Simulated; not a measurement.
# O4Na2Cu2, PBE: a self-consistent calculation at fixed positions

Program: an electronic-structure code (development build), plane waves with its own PAW datasets. The cell matches entry 1527508 of the Crystallography Open Database, at 1.031 times its volume per atom.

## Input

Lengths are in Å, energies in eV and positions fractional. Keys for the starting density, mixing and convergence are left out.

```yaml
crystal:
  lattice:
    - [-1.3882597, 5.29917705, 0.0]
    - [6.93984393, -5.29917705, 0.0]
    - [-1.38939103, -0.03390951, 3.20897932]
  atoms:
    - { symbol: O, position: [0.0175, 0.7875, 0.92] }
    - { symbol: O, position: [0.5175, 0.2875, 0.92] }
    - { symbol: O, position: [0.4825, 0.7125, 0.08] }
    - { symbol: O, position: [0.9825, 0.2125, 0.08] }
    - { symbol: Na, position: [0.0, 0.5, 0.5] }
    - { symbol: Na, position: [0.5, 0.0, 0.5] }
    - { symbol: Cu, position: [0.0, 0.0, 0.0] }
    - { symbol: Cu, position: [0.5, 0.5, 0.0] }
kpoints:
  mp_grid: { grid: [6, 4, 6], shift: [0.5, 0.0, 0.5] }
magnetization:
  spin_polarized: true
scf:
  occupations: { method: gaussian, width: 0.0111 }
hamiltonian:
  pseudopotentials: { kind: paw }
  xc: pbe
basis:
  ecutwfc: 420
```

## Result

- Free energy: -18490.8729 eV per cell, -2311.3591 eV per atom (its zero depends on the PAW datasets)
- Energy extrapolated to zero smearing: -18490.8729 eV per cell
- Valence electrons: 80
- k-points at the start of the run: 72
- Spin: collinear, with every site's spin moment under 0.01 μB

Electrons near each atom are the smooth valence density's integral over a sphere (radii in Å: O 0.95, Na 1.40, Cu 1.40). The spheres may overlap, only waves up to 11 Å⁻¹ are summed, and the values aren't ionic charges.

| Atom | Electrons |
|---|---|
| O 1 | 5.62 |
| O 2 | 5.62 |
| O 3 | 5.62 |
| O 4 | 5.62 |
| Na 5 | 8.46 |
| Na 6 | 8.46 |
| Cu 7 | 19.53 |
| Cu 8 | 19.53 |

Long-wave Fourier components of the smooth valence density, as its integral over the cell times exp(-iG·r), in electrons:

| h k l | d, Å | Re | Im |
|---|---|---|---|
| 1 -1 0 | 5.299 | 21.1 | 0.00 |
| 0 0 1 | 3.209 | 32.1 | 0.00 |
| 1 -1 -1 | 2.758 | 34.3 | 0.00 |
| 1 -1 1 | 2.732 | 49.9 | 0.00 |
| 2 -2 0 | 2.649 | 23.8 | 0.00 |
| 0 2 -1 | 2.480 | 5.27 | 0.00 |
| 1 -3 0 | 2.479 | 5.27 | 0.00 |
| 1 -3 1 | 2.475 | 24.7 | 0.00 |
| 0 2 0 | 2.474 | 24.6 | 0.00 |
| 1 1 -1 | 2.071 | 43.9 | 0.00 |
| 2 -4 0 | 2.070 | 43.9 | 0.00 |
| 2 -4 1 | 2.063 | 16.6 | 0.00 |
| 1 1 0 | 2.062 | 16.6 | 0.00 |
| 2 -2 -1 | 2.054 | 0.33 | 0.00 |

This state isn't known to be the ground state.
